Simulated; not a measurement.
# Se2Si2Hf2, r2SCAN: a self-consistent calculation at fixed positions

Program: an electronic-structure code (development build), plane waves with its own PAW datasets. The cell is a known structure type with other elements put in, at an estimated volume. It was generated, and needn't be a real material.

## Input

Lengths are in Å, energies in eV and positions fractional. Keys for the starting density, mixing and convergence are left out.

```yaml
crystal:
  lattice:
    - [3.661801, 0.0, 0.0]
    - [0.0, 3.661801, 0.0]
    - [0.0, 0.0, 8.137336]
  atoms:
    - { symbol: Se, position: [0.0, 0.5, 0.618] }
    - { symbol: Se, position: [0.5, 0.0, 0.382] }
    - { symbol: Si, position: [0.0, 0.0, 0.0] }
    - { symbol: Si, position: [0.5, 0.5, 0.0] }
    - { symbol: Hf, position: [0.0, 0.5, 0.267] }
    - { symbol: Hf, position: [0.5, 0.0, 0.733] }
kpoints:
  mp_grid: { grid: [5, 5, 3], shift: [0.0, 0.0, 0.0] }
magnetization:
  spin_polarized: false
scf:
  occupations: { method: fermi_dirac }
  lower_state_search: "off"
hamiltonian:
  pseudopotentials: { kind: paw }
  xc: r2scan
basis:
  ecutwfc: 500
```

## Result

- Free energy: -43706.8800 eV per cell, -7284.4800 eV per atom (its zero depends on the PAW datasets)
- Energy extrapolated to zero smearing: -43706.8495 eV per cell
- Valence electrons: 92
- k-points at the start of the run: 12
- Spin: not polarised

Electrons near each atom are the smooth valence density's integral over a sphere (radii in Å: Se 1.40, Si 1.40, Hf 1.40). The spheres may overlap, only waves up to 11 Å⁻¹ are summed, and the values aren't ionic charges.

| Atom | Electrons |
|---|---|
| Se 1 | 15.30 |
| Se 2 | 15.30 |
| Si 3 | 3.48 |
| Si 4 | 3.48 |
| Hf 5 | 23.96 |
| Hf 6 | 23.96 |

Long-wave Fourier components of the smooth valence density, as its integral over the cell times exp(-iG·r), in electrons:

| h k l | d, Å | Re | Im |
|---|---|---|---|
| 0 0 1 | 8.137 | -20.6 | 0.00 |
| 0 0 2 | 4.069 | -33.6 | 0.00 |
| 0 1 1 | 3.339 | 0.00 | 21.2 |
| 0 1 -1 | 3.339 | 0.00 | -21.2 |
| 1 0 1 | 3.339 | 0.00 | -21.2 |
| 1 0 -1 | 3.339 | 0.00 | 21.2 |
| 0 1 2 | 2.722 | 0.00 | 13.6 |
| 0 1 -2 | 2.722 | 0.00 | -13.6 |
| 1 0 2 | 2.722 | 0.00 | -13.6 |
| 1 0 -2 | 2.722 | 0.00 | 13.6 |
| 0 0 3 | 2.712 | 23.8 | 0.00 |
| 1 1 0 | 2.589 | -49.6 | 0.00 |
| 1 -1 0 | 2.589 | -49.6 | 0.00 |
| 1 1 1 | 2.467 | 18.2 | 0.00 |

This state isn't known to be the ground state.
